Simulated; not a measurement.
# Ir2Cr6, PBE: a self-consistent calculation at fixed positions

Program: an electronic-structure code (development build), plane waves with its own PAW datasets. The cell is a slab in vacuum. It was generated, and needn't be a real material.

## Input

Lengths are in Å, energies in eV and positions fractional. Keys for the starting density, mixing and convergence are left out.

```yaml
crystal:
  lattice:
    - [4.957456, 0.0, 0.0]
    - [0.072672, -4.73773, 0.0]
    - [0.0, 0.0, 14.475664]
  atoms:
    - { symbol: Ir, position: [0.987519, 0.999552, 0.129443] }
    - { symbol: Ir, position: [0.467395, 0.513867, 0.288831] }
    - { symbol: Cr, position: [0.957426, 0.261093, 0.288848] }
    - { symbol: Cr, position: [0.736423, 0.50352, 0.122376] }
    - { symbol: Cr, position: [0.979966, 0.760743, 0.282304] }
    - { symbol: Cr, position: [0.228807, 0.510888, 0.123306] }
    - { symbol: Cr, position: [0.517878, 0.999575, 0.043711] }
    - { symbol: Cr, position: [0.495509, 0.994013, 0.202554] }
kpoints:
  mp_grid: { grid: [4, 4, 1], shift: [0.0, 0.5, 0.0] }
magnetization:
  spin_polarized: false
scf:
  occupations: { method: fermi_dirac }
  lower_state_search: "off"
hamiltonian:
  pseudopotentials: { kind: paw }
  xc: pbe
basis:
  ecutwfc: 420
```

## Result

- Free energy: -44127.3640 eV per cell, -5515.9205 eV per atom (its zero depends on the PAW datasets)
- Energy extrapolated to zero smearing: -44127.0737 eV per cell
- Valence electrons: 118
- k-points at the start of the run: 8
- Spin: not polarised

Electrons near each atom are the smooth valence density's integral over a sphere (radii in Å: Ir 1.40, Cr 1.40). The spheres may overlap, only waves up to 11 Å⁻¹ are summed, and the values aren't ionic charges.

| Atom | Electrons |
|---|---|
| Ir 1 | 16.02 |
| Ir 2 | 15.79 |
| Cr 3 | 13.34 |
| Cr 4 | 13.36 |
| Cr 5 | 13.46 |
| Cr 6 | 13.35 |
| Cr 7 | 13.11 |
| Cr 8 | 13.43 |

Long-wave Fourier components of the smooth valence density, as its integral over the cell times exp(-iG·r), in electrons:

| h k l | d, Å | Re | Im |
|---|---|---|---|
| 0 0 1 | 14.476 | 38.1 | -90.8 |
| 0 0 2 | 7.238 | -36.7 | -36.9 |
| 1 0 0 | 4.957 | 0.43 | 3.95 |
| 0 0 3 | 4.825 | -4.07 | 1.12 |
| 0 1 0 | 4.738 | -0.09 | 2.79 |
| 1 0 1 | 4.690 | -3.98 | -3.54 |
| 1 0 -1 | 4.690 | -9.11 | 6.80 |
| 0 1 1 | 4.503 | 12.5 | 6.12 |
| 0 1 -1 | 4.503 | 7.69 | -3.93 |
| 1 0 2 | 4.090 | -8.63 | 2.27 |
| 1 0 -2 | 4.090 | -10.3 | -2.72 |
| 0 1 2 | 3.964 | 11.3 | -9.89 |
| 0 1 -2 | 3.964 | 8.19 | 6.65 |
| 0 0 4 | 3.619 | -4.16 | -25.3 |

This state isn't known to be the ground state.
